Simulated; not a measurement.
# PLi, PBE: a self-consistent calculation at fixed positions

Program: an electronic-structure code (development build), plane waves with its own PAW datasets. The cell is a known structure type with other elements put in, then strained and with its atoms displaced. It was generated, and needn't be a real material.

## Input

Lengths are in Å, energies in eV and positions fractional. Keys for the starting density, mixing and convergence are left out.

```yaml
crystal:
  lattice:
    - [0.035614, 2.430994, 2.467579]
    - [2.403826, 0.028824, 2.474369]
    - [2.504118, 2.538076, -0.071468]
  atoms:
    - { symbol: P, position: [0.479432, 0.494723, 0.515845] }
    - { symbol: Li, position: [0.005577, 0.083054, 0.960349] }
kpoints:
  mp_grid: { grid: [6, 6, 6], shift: [0.0, 0.0, 0.5] }
magnetization:
  spin_polarized: false
scf:
  occupations: { method: fermi_dirac }
  lower_state_search: "off"
hamiltonian:
  pseudopotentials: { kind: paw }
  xc: pbe
basis:
  ecutwfc: 420
```

## Result

- Free energy: -959.8047 eV per cell, -479.9024 eV per atom (its zero depends on the PAW datasets)
- Energy extrapolated to zero smearing: -959.7805 eV per cell
- Valence electrons: 8
- k-points at the start of the run: 108
- Spin: not polarised

Electrons near each atom are the smooth valence density's integral over a sphere (radii in Å: P 1.39, Li 1.40). The spheres may overlap, only waves up to 11 Å⁻¹ are summed, and the values aren't ionic charges.

| Atom | Electrons |
|---|---|
| P 1 | 4.14 |
| Li 2 | 3.26 |

Long-wave Fourier components of the smooth valence density, as its integral over the cell times exp(-iG·r), in electrons:

| h k l | d, Å | Re | Im |
|---|---|---|---|
| 0 0 1 | 2.960 | 0.17 | 0.64 |
| 1 1 1 | 2.850 | 0.22 | -0.66 |
| 0 1 0 | 2.803 | 0.09 | -0.98 |
| 1 0 0 | 2.793 | 0.36 | -0.26 |
| 1 1 0 | 2.505 | 2.40 | -0.72 |
| 1 0 1 | 2.466 | 2.57 | 0.38 |
| 0 1 1 | 2.433 | 2.47 | -0.50 |
| 0 1 -1 | 1.785 | 1.04 | -0.95 |
| 1 1 2 | 1.782 | 1.41 | -0.08 |
| 1 0 -1 | 1.767 | 1.34 | -0.37 |
| 2 1 1 | 1.732 | 1.30 | -0.45 |
| 1 2 1 | 1.724 | 0.94 | -0.99 |
| 1 -1 0 | 1.687 | 1.20 | 0.62 |
| 1 1 -1 | 1.536 | 1.02 | -0.86 |

This state isn't known to be the ground state.
